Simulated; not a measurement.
# S4Sb4Cl4, r2SCAN: a self-consistent calculation at fixed positions

Program: an electronic-structure code (development build), plane waves with its own PAW datasets. The cell is a known structure type with other elements put in, then strained and with its atoms displaced. It was generated, and needn't be a real material.

## Input

Lengths are in Å, energies in eV and positions fractional. Keys for the starting density, mixing and convergence are left out.

```yaml
crystal:
  lattice:
    - [8.035403, -0.219868, 0.155747]
    - [-0.261563, 9.496841, 0.036738]
    - [0.076314, 0.015132, 3.82277]
  atoms:
    - { symbol: S, position: [0.849972, 0.080295, 0.234417] }
    - { symbol: S, position: [0.163477, 0.945583, 0.803731] }
    - { symbol: S, position: [0.311926, 0.426756, 0.332432] }
    - { symbol: S, position: [0.645281, 0.576938, 0.77572] }
    - { symbol: Sb, position: [0.10807, 0.131453, 0.314023] }
    - { symbol: Sb, position: [0.889125, 0.868876, 0.673383] }
    - { symbol: Sb, position: [0.625035, 0.383272, 0.193813] }
    - { symbol: Sb, position: [0.387605, 0.602613, 0.720991] }
    - { symbol: Cl, position: [0.477037, 0.82891, 0.194933] }
    - { symbol: Cl, position: [0.481515, 0.195359, 0.710239] }
    - { symbol: Cl, position: [0.04064, 0.671784, 0.218304] }
    - { symbol: Cl, position: [0.951425, 0.337435, 0.824832] }
kpoints:
  mp_grid: { grid: [3, 2, 5], shift: [0.0, 0.0, 0.5] }
magnetization:
  spin_polarized: false
scf:
  occupations: { method: fermi_dirac, width: 0.0258 }
  lower_state_search: "off"
hamiltonian:
  pseudopotentials: { kind: paw }
  xc: r2scan
basis:
  ecutwfc: 500
```

## Result

- Free energy: -33957.1000 eV per cell, -2829.7583 eV per atom (its zero depends on the PAW datasets)
- Energy extrapolated to zero smearing: -33957.1000 eV per cell
- Valence electrons: 112
- k-points at the start of the run: 16
- Spin: not polarised

Electrons near each atom are the smooth valence density's integral over a sphere (radii in Å: S 1.32, Sb 1.40, Cl 1.28). The spheres may overlap, only waves up to 11 Å⁻¹ are summed, and the values aren't ionic charges.

| Atom | Electrons |
|---|---|
| S 1 | 5.54 |
| S 2 | 5.36 |
| S 3 | 5.41 |
| S 4 | 5.67 |
| Sb 5 | 13.18 |
| Sb 6 | 12.90 |
| Sb 7 | 12.87 |
| Sb 8 | 13.34 |
| Cl 9 | 6.16 |
| Cl 10 | 6.18 |
| Cl 11 | 6.13 |
| Cl 12 | 6.17 |

Long-wave Fourier components of the smooth valence density, as its integral over the cell times exp(-iG·r), in electrons:

| h k l | d, Å | Re | Im |
|---|---|---|---|
| 0 1 0 | 9.486 | -3.57 | -1.85 |
| 1 0 0 | 8.021 | 1.19 | -1.45 |
| 1 -1 0 | 6.299 | 24.9 | -0.10 |
| 1 1 0 | 5.965 | 27.7 | -1.09 |
| 0 2 0 | 4.743 | 0.76 | 0.72 |
| 1 -2 0 | 4.185 | 18.0 | -1.05 |
| 2 0 0 | 4.011 | 16.7 | 2.17 |
| 1 2 0 | 3.987 | -21.9 | -2.04 |
| 0 0 1 | 3.821 | -3.45 | 0.11 |
| 2 -1 0 | 3.769 | 20.1 | -0.46 |
| 2 1 0 | 3.623 | -16.4 | 2.20 |
| 0 1 1 | 3.555 | -21.9 | -3.18 |
| 0 1 -1 | 3.532 | 10.6 | 0.74 |
| 1 0 1 | 3.504 | -4.89 | 1.57 |

This state isn't known to be the ground state.
